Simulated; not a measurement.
# H4Cl4O6Mo2, a composed functional: a self-consistent calculation at fixed positions

Program: an electronic-structure code (development build), plane waves with its own PAW datasets. The cell is strained, with displaced atoms. It was generated, and needn't be a real material.

## Input

Lengths are in Å, energies in eV and positions fractional. Keys for the starting density, mixing and convergence are left out.

```yaml
crystal:
  lattice:
    - [8.875094, -0.091602, 0.146764]
    - [-0.038606, 3.924657, 0.035099]
    - [0.109922, 0.062375, 7.244569]
  atoms:
    - { symbol: H, position: [0.127524, 0.204917, 0.028302] }
    - { symbol: H, position: [0.378047, 0.771698, 0.547209] }
    - { symbol: H, position: [0.88361, 0.209501, 0.036483] }
    - { symbol: H, position: [0.615893, 0.786409, 0.533233] }
    - { symbol: Cl, position: [0.253099, 0.233634, 0.186943] }
    - { symbol: Cl, position: [0.25254, 0.76161, 0.691749] }
    - { symbol: Cl, position: [0.747363, 0.229684, 0.184267] }
    - { symbol: Cl, position: [0.752324, 0.764871, 0.702908] }
    - { symbol: O, position: [0.996341, 0.76318, 0.213138] }
    - { symbol: O, position: [0.505306, 0.232982, 0.71601] }
    - { symbol: O, position: [0.99827, 0.269616, 0.479211] }
    - { symbol: O, position: [0.505989, 0.741161, 0.982789] }
    - { symbol: O, position: [0.017555, 0.245027, 0.92451] }
    - { symbol: O, position: [0.498801, 0.732209, 0.430218] }
    - { symbol: Mo, position: [0.997065, 0.319316, 0.233517] }
    - { symbol: Mo, position: [0.493056, 0.674955, 0.753754] }
kpoints:
  mp_grid: { grid: [2, 5, 3], shift: [0.5, 0.0, 0.0] }
magnetization:
  spin_polarized: false
scf:
  occupations: { method: gaussian, width: 0.0201 }
  lower_state_search: "off"
hamiltonian:
  pseudopotentials: { kind: paw }
  xc:
    exchange: { pbe: { weight: 1.0, kappa: 0.876, mu: 0.1137 } }
    correlation: { pbe: { weight: 1.0, beta: 0.0387 } }
basis:
  ecutwfc: 420
```

## Result

- Free energy: -17452.0214 eV per cell, -1090.7513 eV per atom (its zero depends on the PAW datasets)
- Energy extrapolated to zero smearing: -17452.0214 eV per cell
- Valence electrons: 96
- k-points at the start of the run: 15
- Spin: not polarised

Electrons near each atom are the smooth valence density's integral over a sphere (radii in Å: H 0.66, Cl 1.28, O 0.95, Mo 1.40). The spheres may overlap, only waves up to 11 Å⁻¹ are summed, and the values aren't ionic charges.

| Atom | Electrons |
|---|---|
| H 1 | 0.71 |
| H 2 | 0.72 |
| H 3 | 0.65 |
| H 4 | 0.63 |
| Cl 5 | 6.27 |
| Cl 6 | 6.35 |
| Cl 7 | 6.27 |
| Cl 8 | 6.22 |
| O 9 | 5.72 |
| O 10 | 5.70 |
| O 11 | 5.53 |
| O 12 | 5.66 |
| O 13 | 5.54 |
| O 14 | 5.52 |
| Mo 15 | 13.76 |
| Mo 16 | 13.99 |

Long-wave Fourier components of the smooth valence density, as its integral over the cell times exp(-iG·r), in electrons:

| h k l | d, Å | Re | Im |
|---|---|---|---|
| 1 0 0 | 8.870 | -0.28 | -0.44 |
| 0 0 1 | 7.241 | 2.39 | 0.55 |
| 1 0 1 | 5.699 | 5.33 | -30.0 |
| 1 0 -1 | 5.524 | 3.90 | 29.8 |
| 2 0 0 | 4.435 | 31.7 | 0.14 |
| 0 1 0 | 3.924 | -6.22 | -0.09 |
| 2 0 1 | 3.837 | 0.77 | -1.68 |
| 2 0 -1 | 3.729 | -0.08 | -1.26 |
| 0 0 2 | 3.620 | -21.2 | -8.04 |
| 1 -1 0 | 3.616 | 0.74 | 27.6 |
| 1 1 0 | 3.561 | 0.42 | -26.7 |
| 0 1 1 | 3.476 | -18.0 | -5.89 |
| 0 1 -1 | 3.424 | 19.1 | -5.65 |
| 1 0 2 | 3.390 | 0.20 | -2.12 |

This state isn't known to be the ground state.
